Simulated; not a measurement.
# PCd, LC-ωPBE: a self-consistent calculation at fixed positions

Program: an electronic-structure code (development build), plane waves with its own PAW datasets. The cell is a known structure type with other elements put in, then strained and with its atoms displaced. It was generated, and needn't be a real material.

## Input

Lengths are in Å, energies in eV and positions fractional. Keys for the starting density, mixing and convergence are left out.

```yaml
crystal:
  lattice:
    - [-0.096164, 2.841447, 2.878831]
    - [2.891206, -0.059298, 2.841965]
    - [2.941253, 2.854628, -0.109345]
  atoms:
    - { symbol: P, position: [0.984683, 0.970361, 0.076359] }
    - { symbol: Cd, position: [0.275977, 0.189756, 0.257088] }
kpoints:
  mp_grid: { grid: [3, 3, 3], shift: [0, 0, 0] }
magnetization:
  spin_polarized: false
scf:
  occupations: { method: fermi_dirac, width: 0.1188 }
hamiltonian:
  pseudopotentials: { kind: paw }
  xc: lc_wpbe
basis:
  ecutwfc: 420
```

## Result

The hybrid ran on the mesh above. Its free energy and density were then corrected to a 5×5×5 mesh, by adding the change that a PBE run showed between the two meshes.

- Free energy: -9008.1138 eV per cell, -4504.0569 eV per atom (its zero depends on the PAW datasets)
- Valence electrons: 25
- k-points at the start of the run: 14
- Spin: not polarised

Electrons near each atom are the smooth valence density's integral over a sphere (radii in Å: P 1.39, Cd 1.40). The spheres may overlap, only waves up to 11 Å⁻¹ are summed, and the values aren't ionic charges.

| Atom | Electrons |
|---|---|
| P 1 | 4.51 |
| Cd 2 | 18.94 |

Long-wave Fourier components of the smooth valence density, as its integral over the cell times exp(-iG·r), in electrons:

| h k l | d, Å | Re | Im |
|---|---|---|---|
| 0 0 1 | 3.435 | 1.38 | -15.6 |
| 1 0 0 | 3.413 | -0.14 | -14.1 |
| 0 1 0 | 3.360 | 7.47 | -12.9 |
| 1 1 1 | 3.268 | -0.41 | 13.5 |
| 0 1 1 | 2.961 | -11.0 | -4.86 |
| 1 1 0 | 2.912 | -11.3 | -2.37 |
| 1 0 1 | 2.877 | -11.3 | 2.09 |
| 1 0 -1 | 2.130 | 10.3 | -0.93 |
| 1 -1 0 | 2.081 | 8.66 | -5.03 |
| 0 1 -1 | 2.073 | 9.19 | 4.26 |
| 1 1 2 | 2.046 | 9.71 | 0.99 |
| 1 2 1 | 2.026 | 8.29 | 4.90 |
| 2 1 1 | 2.021 | 9.57 | 0.05 |
| 1 -1 -1 | 1.807 | 3.88 | 7.09 |

This state isn't known to be the ground state.
